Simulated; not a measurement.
# Sn2Ir2, r2SCAN: a self-consistent calculation at fixed positions

Program: an electronic-structure code (development build), plane waves with its own PAW datasets. The cell matches entry 1522618 of the Crystallography Open Database, at 1.028 times its volume per atom.

## Input

Lengths are in Å, energies in eV and positions fractional. Keys for the starting density, mixing and convergence are left out.

```yaml
crystal:
  lattice:
    - [4.01700888, 0.0, 0.0]
    - [-2.00850444, 3.47883062, 0.0]
    - [0.0, 0.0, 5.60766366]
  atoms:
    - { symbol: Sn, position: [0.3333, 0.6667, 0.25] }
    - { symbol: Sn, position: [0.6666, 0.3333, 0.75] }
    - { symbol: Ir, position: [0.0, 0.0, 0.0] }
    - { symbol: Ir, position: [0.0, 0.0, 0.5] }
kpoints:
  mp_grid: { grid: [5, 5, 3], shift: [0.0, 0.0, 0.0] }
magnetization:
  spin_polarized: false
scf:
  occupations: { method: fermi_dirac, width: 0.1376 }
  lower_state_search: "off"
hamiltonian:
  pseudopotentials: { kind: paw }
  xc: r2scan
basis:
  ecutwfc: 500
```

## Result

- Free energy: -35975.7079 eV per cell, -8993.9270 eV per atom (its zero depends on the PAW datasets)
- Energy extrapolated to zero smearing: -35975.6358 eV per cell
- Valence electrons: 62
- k-points at the start of the run: 18
- Spin: not polarised

Electrons near each atom are the smooth valence density's integral over a sphere (radii in Å: Sn 1.40, Ir 1.40). The spheres may overlap, only waves up to 11 Å⁻¹ are summed, and the values aren't ionic charges.

| Atom | Electrons |
|---|---|
| Sn 1 | 12.40 |
| Sn 2 | 12.40 |
| Ir 3 | 16.14 |
| Ir 4 | 16.14 |

Long-wave Fourier components of the smooth valence density, as its integral over the cell times exp(-iG·r), in electrons:

| h k l | d, Å | Re | Im |
|---|---|---|---|
| 1 0 0 | 3.479 | 13.6 | 0.00 |
| 1 -1 0 | 3.479 | 13.6 | 0.00 |
| 0 1 0 | 3.479 | 13.6 | 0.00 |
| 1 0 1 | 2.956 | -13.9 | 0.00 |
| 1 0 -1 | 2.956 | 13.9 | 0.00 |
| 1 -1 1 | 2.956 | 13.9 | 0.00 |
| 1 -1 -1 | 2.956 | -13.9 | 0.00 |
| 0 1 1 | 2.956 | 13.9 | 0.00 |
| 0 1 -1 | 2.956 | -13.9 | 0.00 |
| 0 0 2 | 2.804 | 3.32 | 0.00 |
| 1 0 2 | 2.183 | 19.1 | 0.00 |
| 1 0 -2 | 2.183 | 19.1 | 0.00 |
| 1 -1 2 | 2.183 | 19.1 | 0.00 |
| 1 -1 -2 | 2.183 | 19.1 | 0.00 |

This state isn't known to be the ground state.
